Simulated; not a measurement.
# Co4B4, LDA: a self-consistent calculation at fixed positions

Program: an electronic-structure code (development build), plane waves with its own PAW datasets. The cell is strained, with displaced atoms. It was generated, and needn't be a real material.

## Input

Lengths are in Å, energies in eV and positions fractional. Keys for the starting density, mixing and convergence are left out.

```yaml
crystal:
  lattice:
    - [4.048955, 0.060205, 0.019637]
    - [0.079953, 4.961203, 0.023999]
    - [0.016449, 0.015137, 3.257942]
  atoms:
    - { symbol: Co, position: [0.14118, 0.185173, 0.279109], spin: 3, spin_axis: [-0.70847, -0.57733, -0.4059] }
    - { symbol: Co, position: [0.855659, 0.801922, 0.702832], spin: 3, spin_axis: [0.41175, 0.7313, 0.54375] }
    - { symbol: Co, position: [0.619864, 0.303283, 0.745696], spin: 3, spin_axis: [-0.86645, -0.37, -0.3352] }
    - { symbol: Co, position: [0.348037, 0.669446, 0.210455], spin: 3, spin_axis: [0.97828, -0.06041, 0.1983] }
    - { symbol: B, position: [0.638487, 0.049187, 0.242588] }
    - { symbol: B, position: [0.371098, 0.986298, 0.720981] }
    - { symbol: B, position: [0.129267, 0.474094, 0.772447] }
    - { symbol: B, position: [0.860285, 0.567834, 0.259455] }
kpoints:
  mp_grid: { grid: [5, 4, 6], shift: [0.5, 0.5, 0.5] }
magnetization:
  noncollinear: true
  spin_orbit: false
scf:
  occupations: { method: fermi_dirac }
hamiltonian:
  pseudopotentials: { kind: paw }
  xc: lda
basis:
  ecutwfc: 420
```

## Result

- Free energy: -20852.5884 eV per cell, -2606.5736 eV per atom (its zero depends on the PAW datasets)
- Energy extrapolated to zero smearing: -20852.5519 eV per cell
- Valence electrons: 80
- k-points at the start of the run: 120
- Spin: spinor wavefunctions, with every site's spin moment under 0.01 μB

Electrons near each atom are the smooth valence density's integral over a sphere (radii in Å: Co 1.39, B 1.15). The spheres may overlap, only waves up to 11 Å⁻¹ are summed, and the values aren't ionic charges.

| Atom | Electrons |
|---|---|
| Co 1 | 17.53 |
| Co 2 | 17.71 |
| Co 3 | 17.61 |
| Co 4 | 17.49 |
| B 5 | 3.13 |
| B 6 | 3.26 |
| B 7 | 3.25 |
| B 8 | 3.24 |

Long-wave Fourier components of the smooth valence density, as the integral over the cell of the density times exp(-iG·r), in electrons:

| h k l | d, Å | Re | Im |
|---|---|---|---|
| 0 1 0 | 4.959 | -1.35 | -0.54 |
| 1 0 0 | 4.047 | -0.87 | -1.57 |
| 0 0 1 | 3.258 | -3.48 | 0.03 |
| 1 1 0 | 3.184 | 7.30 | 4.49 |
| 1 -1 0 | 3.089 | 10.2 | -1.34 |
| 0 1 1 | 2.735 | -3.60 | 2.14 |
| 0 1 -1 | 2.711 | -3.61 | 0.82 |
| 1 0 1 | 2.550 | -36.1 | -5.89 |
| 1 0 -1 | 2.526 | 26.6 | -1.23 |
| 0 2 0 | 2.480 | -28.4 | -4.89 |
| 1 1 1 | 2.293 | -18.4 | -2.78 |
| 1 1 -1 | 2.262 | 28.2 | 0.65 |
| 1 -1 1 | 2.243 | 18.7 | 2.91 |
| 1 -1 -1 | 2.240 | -30.2 | 3.83 |

This state isn't known to be the ground state.
